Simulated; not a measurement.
# Hf2Sn2Br8, PBE: a self-consistent calculation at fixed positions

Program: an electronic-structure code (development build), plane waves with its own PAW datasets. The cell is a known structure type with other elements put in, then strained and with its atoms displaced. It was generated, and needn't be a real material.

## Input

Lengths are in Å, energies in eV and positions fractional. Keys for the starting density, mixing and convergence are left out.

```yaml
crystal:
  lattice:
    - [4.070834, -0.023938, 0.012656]
    - [2.083399, -8.304617, -0.035657]
    - [-0.034898, -0.057758, -11.200906]
  atoms:
    - { symbol: Hf, position: [0.706417, 0.681435, 0.784837] }
    - { symbol: Hf, position: [0.336553, 0.324848, 0.272461] }
    - { symbol: Sn, position: [0.1556, 0.555783, 0.482095] }
    - { symbol: Sn, position: [0.782705, 0.481853, 0.936733] }
    - { symbol: Br, position: [0.039779, 0.944993, 0.730864] }
    - { symbol: Br, position: [0.911996, 0.032432, 0.21586] }
    - { symbol: Br, position: [0.100598, 0.82325, 0.933897] }
    - { symbol: Br, position: [0.847694, 0.193248, 0.455964] }
    - { symbol: Br, position: [0.188166, 0.468567, 0.703051] }
    - { symbol: Br, position: [0.742246, 0.572795, 0.187881] }
    - { symbol: Br, position: [0.395276, 0.210017, 0.03969] }
    - { symbol: Br, position: [0.568183, 0.761577, 0.515416] }
kpoints:
  mp_grid: { grid: [5, 2, 2], shift: [0.0, 0.5, 0.0] }
magnetization:
  spin_polarized: false
scf:
  occupations: { method: methfessel_paxton, width: 0.0514 }
  lower_state_search: "off"
hamiltonian:
  pseudopotentials: { kind: paw }
  xc: pbe
basis:
  ecutwfc: 420
```

## Result

- Free energy: -65758.0508 eV per cell, -5479.8376 eV per atom (its zero depends on the PAW datasets)
- Energy extrapolated to zero smearing: -65758.0499 eV per cell
- Valence electrons: 136
- k-points at the start of the run: 10
- Spin: not polarised

Electrons near each atom are the smooth valence density's integral over a sphere (radii in Å: Hf 1.40, Sn 1.40, Br 1.40). The spheres may overlap, only waves up to 11 Å⁻¹ are summed, and the values aren't ionic charges.

| Atom | Electrons |
|---|---|
| Hf 1 | 24.11 |
| Hf 2 | 23.55 |
| Sn 3 | 12.23 |
| Sn 4 | 12.35 |
| Br 5 | 6.14 |
| Br 6 | 6.01 |
| Br 7 | 6.14 |
| Br 8 | 5.99 |
| Br 9 | 6.20 |
| Br 10 | 5.99 |
| Br 11 | 6.01 |
| Br 12 | 6.08 |

Long-wave Fourier components of the smooth valence density, as its integral over the cell times exp(-iG·r), in electrons:

| h k l | d, Å | Re | Im |
|---|---|---|---|
| 0 0 1 | 11.200 | 1.78 | 3.49 |
| 0 1 0 | 8.292 | -38.4 | 5.65 |
| 0 1 1 | 6.697 | -44.6 | -1.30 |
| 0 1 -1 | 6.632 | 46.7 | 4.98 |
| 0 0 2 | 5.600 | -22.9 | 19.6 |
| 0 1 2 | 4.663 | -1.68 | -10.8 |
| 0 1 -2 | 4.619 | 6.55 | 13.8 |
| 0 2 0 | 4.146 | -7.50 | -5.05 |
| 1 1 0 | 3.964 | -22.4 | 5.03 |
| 1 0 0 | 3.942 | -0.37 | 5.49 |
| 0 2 1 | 3.901 | 19.6 | 6.15 |
| 0 2 -1 | 3.875 | -16.3 | 0.43 |
| 1 1 -1 | 3.741 | -29.6 | -12.8 |
| 0 0 3 | 3.733 | -13.2 | 5.84 |

This state isn't known to be the ground state.
